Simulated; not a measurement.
# Mn4Se8, r2SCAN: a self-consistent calculation at fixed positions

Program: an electronic-structure code (development build), plane waves with its own PAW datasets. The cell is a known structure type with other elements put in, then strained and with its atoms displaced. It was generated, and needn't be a real material.

## Input

Lengths are in Å, energies in eV and positions fractional. Keys for the starting density, mixing and convergence are left out.

```yaml
crystal:
  lattice:
    - [5.885483, 0.000288, -0.002909]
    - [0.000288, 5.943739, 0.00524]
    - [-0.002909, 0.00524, 5.890888]
  atoms:
    - { symbol: Mn, position: [0.94705, 0.997147, 0.99882] }
    - { symbol: Mn, position: [0.500951, 0.041709, 0.503085] }
    - { symbol: Mn, position: [0.483504, 0.511327, 0.957097] }
    - { symbol: Mn, position: [0.988655, 0.48075, 0.496669] }
    - { symbol: Se, position: [0.342212, 0.369813, 0.431492] }
    - { symbol: Se, position: [0.115647, 0.64101, 0.909161] }
    - { symbol: Se, position: [0.876069, 0.136613, 0.635557] }
    - { symbol: Se, position: [0.589261, 0.922935, 0.135522] }
    - { symbol: Se, position: [0.638588, 0.609283, 0.612539] }
    - { symbol: Se, position: [0.883361, 0.382205, 0.143462] }
    - { symbol: Se, position: [0.096663, 0.867471, 0.349703] }
    - { symbol: Se, position: [0.372421, 0.142143, 0.888617] }
kpoints:
  mp_grid: { grid: [3, 3, 3], shift: [0.5, 0.0, 0.0] }
magnetization:
  spin_polarized: false
scf:
  occupations: { method: fermi_dirac }
  lower_state_search: "off"
hamiltonian:
  pseudopotentials: { kind: paw }
  xc: r2scan
basis:
  ecutwfc: 500
```

## Result

- Free energy: -59440.2040 eV per cell, -4953.3503 eV per atom (its zero depends on the PAW datasets)
- Energy extrapolated to zero smearing: -59439.9408 eV per cell
- Valence electrons: 188
- k-points at the start of the run: 14
- Spin: not polarised

Electrons near each atom are the smooth valence density's integral over a sphere (radii in Å: Mn 1.40, Se 1.40). The spheres may overlap, only waves up to 11 Å⁻¹ are summed, and the values aren't ionic charges.

| Atom | Electrons |
|---|---|
| Mn 1 | 14.94 |
| Mn 2 | 14.85 |
| Mn 3 | 14.70 |
| Mn 4 | 15.21 |
| Se 5 | 15.37 |
| Se 6 | 15.21 |
| Se 7 | 15.29 |
| Se 8 | 15.34 |
| Se 9 | 15.26 |
| Se 10 | 15.23 |
| Se 11 | 15.10 |
| Se 12 | 15.25 |

Long-wave Fourier components of the smooth valence density, as its integral over the cell times exp(-iG·r), in electrons:

| h k l | d, Å | Re | Im |
|---|---|---|---|
| 0 1 0 | 5.944 | -0.16 | -8.61 |
| 0 0 1 | 5.891 | -0.96 | 1.13 |
| 1 0 0 | 5.886 | 3.48 | 2.32 |
| 0 1 1 | 4.188 | 11.1 | 1.67 |
| 1 1 0 | 4.182 | -3.91 | 9.22 |
| 1 -1 0 | 4.182 | -4.66 | -0.20 |
| 0 1 -1 | 4.180 | 2.30 | 14.7 |
| 1 0 -1 | 4.166 | 1.16 | 5.75 |
| 1 0 1 | 4.162 | -0.51 | -9.59 |
| 1 -1 -1 | 3.413 | 4.39 | -9.31 |
| 1 1 1 | 3.411 | 13.8 | 11.4 |
| 1 1 -1 | 3.409 | 14.8 | -1.29 |
| 1 -1 1 | 3.407 | 3.78 | 15.0 |
| 0 2 0 | 2.972 | 41.1 | -5.06 |

This state isn't known to be the ground state.
